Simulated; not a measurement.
# HgSi2Ni2, r2SCAN: a self-consistent calculation at fixed positions

Program: an electronic-structure code (development build), plane waves with its own PAW datasets. The cell is a known structure type with other elements put in, at an estimated volume. It was generated, and needn't be a real material.

## Input

Lengths are in Å, energies in eV and positions fractional. Keys for the starting density, mixing and convergence are left out.

```yaml
crystal:
  lattice:
    - [0.0, 3.847358, 0.0]
    - [3.847358, 0.0, 0.0]
    - [1.923679, 1.923679, -4.965657]
  atoms:
    - { symbol: Hg, position: [0.0, 0.0, 0.0] }
    - { symbol: Si, position: [0.38, 0.38, 0.24] }
    - { symbol: Si, position: [0.62, 0.62, 0.76] }
    - { symbol: Ni, position: [0.75, 0.25, 0.5] }
    - { symbol: Ni, position: [0.25, 0.75, 0.5] }
kpoints:
  mp_grid: { grid: [5, 5, 4], shift: [0.5, 0.5, 0.5] }
magnetization:
  spin_polarized: false
scf:
  occupations: { method: fermi_dirac }
  lower_state_search: "off"
hamiltonian:
  pseudopotentials: { kind: paw }
  xc: r2scan
basis:
  ecutwfc: 500
```

## Result

- Free energy: -26796.4840 eV per cell, -5359.2968 eV per atom (its zero depends on the PAW datasets)
- Energy extrapolated to zero smearing: -26796.4303 eV per cell
- Valence electrons: 64
- k-points at the start of the run: 30
- Spin: not polarised

Electrons near each atom are the smooth valence density's integral over a sphere (radii in Å: Hg 1.40, Si 1.40, Ni 1.38). The spheres may overlap, only waves up to 11 Å⁻¹ are summed, and the values aren't ionic charges.

| Atom | Electrons |
|---|---|
| Hg 1 | 18.64 |
| Si 2 | 3.62 |
| Si 3 | 3.62 |
| Ni 4 | 17.93 |
| Ni 5 | 17.93 |

Long-wave Fourier components of the smooth valence density, as its integral over the cell times exp(-iG·r), in electrons:

| h k l | d, Å | Re | Im |
|---|---|---|---|
| 0 0 1 | 4.966 | -15.3 | 0.00 |
| 0 1 0 | 3.588 | 11.9 | 0.00 |
| 0 1 1 | 3.588 | 11.9 | 0.00 |
| 1 0 0 | 3.588 | 11.9 | 0.00 |
| 1 0 1 | 3.588 | 11.9 | 0.00 |
| 1 1 1 | 2.720 | -12.9 | 0.00 |
| 1 -1 0 | 2.720 | -12.9 | 0.00 |
| 0 1 -1 | 2.509 | 11.2 | 0.00 |
| 1 0 -1 | 2.509 | 11.2 | 0.00 |
| 0 1 2 | 2.509 | 11.2 | 0.00 |
| 1 0 2 | 2.509 | 11.2 | 0.00 |
| 0 0 2 | 2.483 | 34.1 | 0.00 |
| 1 1 0 | 2.386 | 33.9 | 0.00 |
| 1 -1 1 | 2.386 | 33.9 | 0.00 |

This state isn't known to be the ground state.
